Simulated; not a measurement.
# GdPb3, HSE06: a self-consistent calculation at fixed positions

Program: an electronic-structure code (development build), plane waves with its own PAW datasets. The cell is a known structure type with other elements put in, at an estimated volume. It was generated, and needn't be a real material.

## Input

Lengths are in Å, energies in eV and positions fractional. Keys for the starting density, mixing and convergence are left out.

```yaml
crystal:
  lattice:
    - [4.798622, 0.0, 0.0]
    - [0.0, 4.798622, 0.0]
    - [0.0, 0.0, 4.798622]
  atoms:
    - { symbol: Gd, position: [0.0, 0.0, 0.0] }
    - { symbol: Pb, position: [0.0, 0.5, 0.5] }
    - { symbol: Pb, position: [0.5, 0.0, 0.5] }
    - { symbol: Pb, position: [0.5, 0.5, 0.0] }
kpoints:
  mp_grid: { grid: [2, 2, 2], shift: [0, 0, 0] }
magnetization:
  spin_polarized: false
scf:
  occupations: { method: fermi_dirac }
hamiltonian:
  pseudopotentials: { kind: paw }
  xc: hse06
basis:
  ecutwfc: 420
```

## Result

The hybrid ran on the mesh above. Its free energy and density were then corrected to a 4×4×4 mesh, by adding the change that a PBE run showed between the two meshes.

- Free energy: -45057.1235 eV per cell, -11264.2809 eV per atom (its zero depends on the PAW datasets)
- Valence electrons: 60
- Spin: not polarised

Electrons near each atom are the smooth valence density's integral over a sphere (radii in Å: Gd 1.40, Pb 1.40). The spheres may overlap, only waves up to 11 Å⁻¹ are summed, and the values aren't ionic charges.

| Atom | Electrons |
|---|---|
| Gd 1 | 15.91 |
| Pb 2 | 12.07 |
| Pb 3 | 12.07 |
| Pb 4 | 12.07 |

Long-wave Fourier components of the smooth valence density, as its integral over the cell times exp(-iG·r), in electrons:

| h k l | d, Å | Re | Im |
|---|---|---|---|
| 0 0 1 | 4.799 | 3.49 | 0.00 |
| 0 1 0 | 4.799 | 3.49 | 0.00 |
| 1 0 0 | 4.799 | 3.49 | 0.00 |
| 0 1 1 | 3.393 | 3.17 | 0.00 |
| 0 1 -1 | 3.393 | 3.15 | 0.00 |
| 1 0 1 | 3.393 | 3.17 | 0.00 |
| 1 0 -1 | 3.393 | 3.15 | 0.00 |
| 1 1 0 | 3.393 | 3.17 | 0.00 |
| 1 -1 0 | 3.393 | 3.15 | 0.00 |
| 1 1 1 | 2.771 | 30.4 | 0.00 |
| 1 1 -1 | 2.771 | 30.4 | 0.00 |
| 1 -1 1 | 2.771 | 30.4 | 0.00 |
| 1 -1 -1 | 2.771 | 30.4 | 0.00 |
| 0 0 2 | 2.399 | 25.6 | 0.00 |

A later search on this cell and these settings reached a lower state, so the state above isn't the ground state.
